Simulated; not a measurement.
# V2Cl2O2, PBE: a self-consistent calculation at fixed positions

Program: an electronic-structure code (development build), plane waves with its own PAW datasets. The cell is strained, with displaced atoms. It was generated, and needn't be a real material.

## Input

Lengths are in Å, energies in eV and positions fractional. Keys for the starting density, mixing and convergence are left out.

```yaml
crystal:
  lattice:
    - [3.825939, -0.021475, 0.142872]
    - [-0.018748, 3.078949, 0.035413]
    - [0.298974, 0.084884, 7.877576]
  atoms:
    - { symbol: V, position: [0.982546, 0.501598, 0.103656], spin: 2, spin_axis: [0.03792, 0.01077, 0.99922] }
    - { symbol: V, position: [0.509057, 0.978201, 0.877673], spin: -2, spin_axis: [0.03792, 0.01077, 0.99922] }
    - { symbol: Cl, position: [0.021641, 0.019406, 0.329471] }
    - { symbol: Cl, position: [0.512387, 0.490291, 0.677775] }
    - { symbol: O, position: [0.981872, 0.986787, 0.963527] }
    - { symbol: O, position: [0.516184, 0.491408, 0.038689] }
kpoints:
  mp_grid: { grid: [5, 6, 3], shift: [0.5, 0.5, 0.0] }
magnetization:
  noncollinear: true
  spin_orbit: false
scf:
  occupations: { method: fermi_dirac }
hamiltonian:
  pseudopotentials: { kind: paw }
  xc: pbe
basis:
  ecutwfc: 420
```

## Result

- Free energy: -9123.5995 eV per cell, -1520.5999 eV per atom (its zero depends on the PAW datasets)
- Energy extrapolated to zero smearing: -9123.5173 eV per cell
- Valence electrons: 52
- k-points at the start of the run: 45
- Spin: spinor wavefunctions
- Total spin moment of the cell: about (-0.1, 0.0, -4.0) μB

Electrons near each atom are the smooth valence density's integral over a sphere (radii in Å: V 1.40, Cl 1.28, O 0.95). The spheres may overlap, only waves up to 11 Å⁻¹ are summed, and the values aren't ionic charges. The spin moments are the program's own, under a smooth weight round each atom that overlaps its neighbours', so an atom can show some of a neighbour's spin and they needn't add up to the total.

| Atom | Electrons | Spin moment (x, y, z), μB |
|---|---|---|
| V 1 | 13.15 | -0.06, -0.02, -1.59 |
| V 2 | 13.00 | -0.07, -0.02, -1.73 |
| Cl 3 | 6.29 | 0.00, 0.00, -0.05 |
| Cl 4 | 6.41 | 0.00, 0.00, -0.11 |
| O 5 | 5.84 | -0.01, 0.00, -0.38 |
| O 6 | 5.81 | -0.01, 0.00, -0.35 |

Long-wave Fourier components of the smooth valence density, as its integral over the cell times exp(-iG·r), in electrons:

| h k l | d, Å | Re | Im |
|---|---|---|---|
| 0 0 1 | 7.859 | 23.4 | 1.08 |
| 0 0 2 | 3.930 | 6.47 | 0.53 |
| 1 0 0 | 3.817 | -0.13 | 2.40 |
| 1 0 1 | 3.540 | -0.09 | -14.9 |
| 1 0 -1 | 3.336 | 0.99 | 18.6 |
| 0 1 0 | 3.078 | -0.10 | 0.70 |
| 0 1 1 | 2.889 | -1.83 | 7.81 |
| 1 0 2 | 2.848 | 3.10 | -5.44 |
| 0 1 -1 | 2.844 | 0.25 | -5.30 |
| 1 0 -2 | 2.640 | 1.20 | 7.68 |
| 0 0 3 | 2.620 | 3.92 | -1.91 |
| 0 1 2 | 2.451 | -2.41 | 21.7 |
| 1 -1 0 | 2.412 | -1.54 | -0.31 |
| 0 1 -2 | 2.397 | -0.40 | -20.3 |

This state isn't known to be the ground state.
